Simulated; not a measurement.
# BaEr2NiO5, a composed functional +U: a self-consistent calculation at fixed positions

Program: an electronic-structure code (development build), plane waves with its own PAW datasets. The cell is a known structure type with other elements put in, at an estimated volume. It was generated, and needn't be a real material.

## Input

Lengths are in Å, energies in eV and positions fractional. Keys for the starting density, mixing and convergence are left out.

```yaml
crystal:
  lattice:
    - [0.0, 5.734738, 0.0]
    - [3.759985, 0.0, 0.0]
    - [1.879993, 2.867369, -5.635908]
  atoms:
    - { symbol: Ba, position: [0.5, 0.5, 0.0] }
    - { symbol: Er, position: [0.2033, 0.7033, 0.5934] }
    - { symbol: Er, position: [0.7967, 0.2967, 0.4066] }
    - { symbol: Ni, position: [0.0, 0.0, 0.0] }
    - { symbol: O, position: [0.3898, 0.1499, 0.7002] }
    - { symbol: O, position: [0.91, 0.1499, 0.7002] }
    - { symbol: O, position: [0.6102, 0.8501, 0.2998] }
    - { symbol: O, position: [0.09, 0.8501, 0.2998] }
    - { symbol: O, position: [0.0, 0.5, 0.0] }
kpoints:
  mp_grid: { grid: [4, 5, 3], shift: [0.0, 0.0, 0.0] }
magnetization:
  spin_polarized: false
scf:
  occupations: { method: tetrahedron }
hamiltonian:
  pseudopotentials: { kind: paw }
  xc: { exchange: b88, correlation: lda }
  hubbard:
    projectors: all-electron-ortho-atomic
    sites: [{ species: Er, l: f, u_eff: 6.08 }]
basis:
  ecutwfc: 420
```

## Result

- Free energy: -39198.0561 eV per cell, -4355.3396 eV per atom (its zero depends on the PAW datasets)
- Valence electrons: 102
- k-points at the start of the run: 31
- Spin: not polarised

Electrons near each atom are the smooth valence density's integral over a sphere (radii in Å: Ba 1.40, Er 1.40, Ni 1.38, O 0.95). The spheres may overlap, only waves up to 11 Å⁻¹ are summed, and the values aren't ionic charges.

| Atom | Electrons |
|---|---|
| Ba 1 | 7.39 |
| Er 2 | 20.22 |
| Er 3 | 20.22 |
| Ni 4 | 17.99 |
| O 5 | 5.69 |
| O 6 | 5.69 |
| O 7 | 5.69 |
| O 8 | 5.69 |
| O 9 | 5.81 |

Eigenvalues of the Hubbard occupation matrices (for one spin):

- Er 2 4f: 0.01 0.75 0.99 1.00 1.00 1.00 1.00
- Er 3 4f: 0.01 0.75 0.99 1.00 1.00 1.00 1.00

Long-wave Fourier components of the smooth valence density, as its integral over the cell times exp(-iG·r), in electrons:

| h k l | d, Å | Re | Im |
|---|---|---|---|
| 0 0 1 | 5.636 | -9.70 | 0.00 |
| 1 0 0 | 5.111 | 26.5 | 0.00 |
| 1 0 1 | 5.111 | 26.5 | 0.00 |
| 0 1 0 | 3.567 | 7.48 | 0.00 |
| 0 1 1 | 3.567 | 7.48 | 0.00 |
| 1 1 1 | 3.144 | -16.2 | 0.00 |
| 1 -1 0 | 3.144 | -16.2 | 0.00 |
| 1 0 2 | 3.143 | -9.67 | 0.00 |
| 1 0 -1 | 3.143 | -9.66 | 0.00 |
| 2 0 1 | 2.867 | 31.4 | 0.00 |
| 0 0 2 | 2.818 | 17.1 | 0.00 |
| 1 1 0 | 2.746 | 34.1 | 0.00 |
| 1 1 2 | 2.746 | 34.1 | 0.00 |
| 1 -1 1 | 2.746 | 34.1 | 0.00 |

This state isn't known to be the ground state.
